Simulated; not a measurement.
# Co2SbSn, r2SCAN: a self-consistent calculation at fixed positions

Program: an electronic-structure code (development build), plane waves with its own PAW datasets. The cell is a known structure type with other elements put in, then strained and with its atoms displaced. It was generated, and needn't be a real material.

## Input

Lengths are in Å, energies in eV and positions fractional. Keys for the starting density, mixing and convergence are left out.

```yaml
crystal:
  lattice:
    - [0.064381, 3.226594, 3.335215]
    - [3.269603, -0.108553, 3.508149]
    - [3.050724, 3.180648, 0.110327]
  atoms:
    - { symbol: Co, position: [0.245092, 0.263461, 0.244451] }
    - { symbol: Co, position: [0.762214, 0.707329, 0.782571] }
    - { symbol: Sb, position: [0.505719, 0.521294, 0.485784] }
    - { symbol: Sn, position: [0.969358, 0.020258, 0.022029] }
kpoints:
  mp_grid: { grid: [5, 5, 5], shift: [0.5, 0.5, 0.5] }
magnetization:
  spin_polarized: false
scf:
  occupations: { method: fermi_dirac }
  lower_state_search: "off"
hamiltonian:
  pseudopotentials: { kind: paw }
  xc: r2scan
basis:
  ecutwfc: 500
```

## Result

- Free energy: -22798.6539 eV per cell, -5699.6635 eV per atom (its zero depends on the PAW datasets)
- Energy extrapolated to zero smearing: -22798.5748 eV per cell
- Valence electrons: 63
- k-points at the start of the run: 63
- Spin: not polarised

Electrons near each atom are the smooth valence density's integral over a sphere (radii in Å: Co 1.39, Sb 1.40, Sn 1.40). The spheres may overlap, only waves up to 11 Å⁻¹ are summed, and the values aren't ionic charges.

| Atom | Electrons |
|---|---|
| Co 1 | 16.53 |
| Co 2 | 16.59 |
| Sb 3 | 13.16 |
| Sn 4 | 12.28 |

Long-wave Fourier components of the smooth valence density, as its integral over the cell times exp(-iG·r), in electrons:

| h k l | d, Å | Re | Im |
|---|---|---|---|
| 0 1 0 | 3.942 | -5.74 | -0.29 |
| 1 1 1 | 3.768 | -0.69 | 0.13 |
| 1 0 0 | 3.675 | 0.56 | 2.15 |
| 0 0 1 | 3.597 | 2.47 | -2.47 |
| 1 1 0 | 3.356 | -8.04 | -2.90 |
| 1 0 1 | 3.255 | -7.67 | 3.80 |
| 0 1 1 | 3.117 | -8.52 | -2.82 |
| 1 2 1 | 2.389 | 35.0 | -1.15 |
| 0 1 -1 | 2.355 | 33.7 | 2.21 |
| 2 1 1 | 2.318 | 34.6 | -0.90 |
| 1 -1 0 | 2.306 | 33.6 | 0.21 |
| 1 1 2 | 2.200 | 32.7 | -3.27 |
| 1 0 -1 | 2.191 | 32.5 | 2.38 |
| 1 2 0 | 2.075 | 5.39 | 2.45 |

This state isn't known to be the ground state.
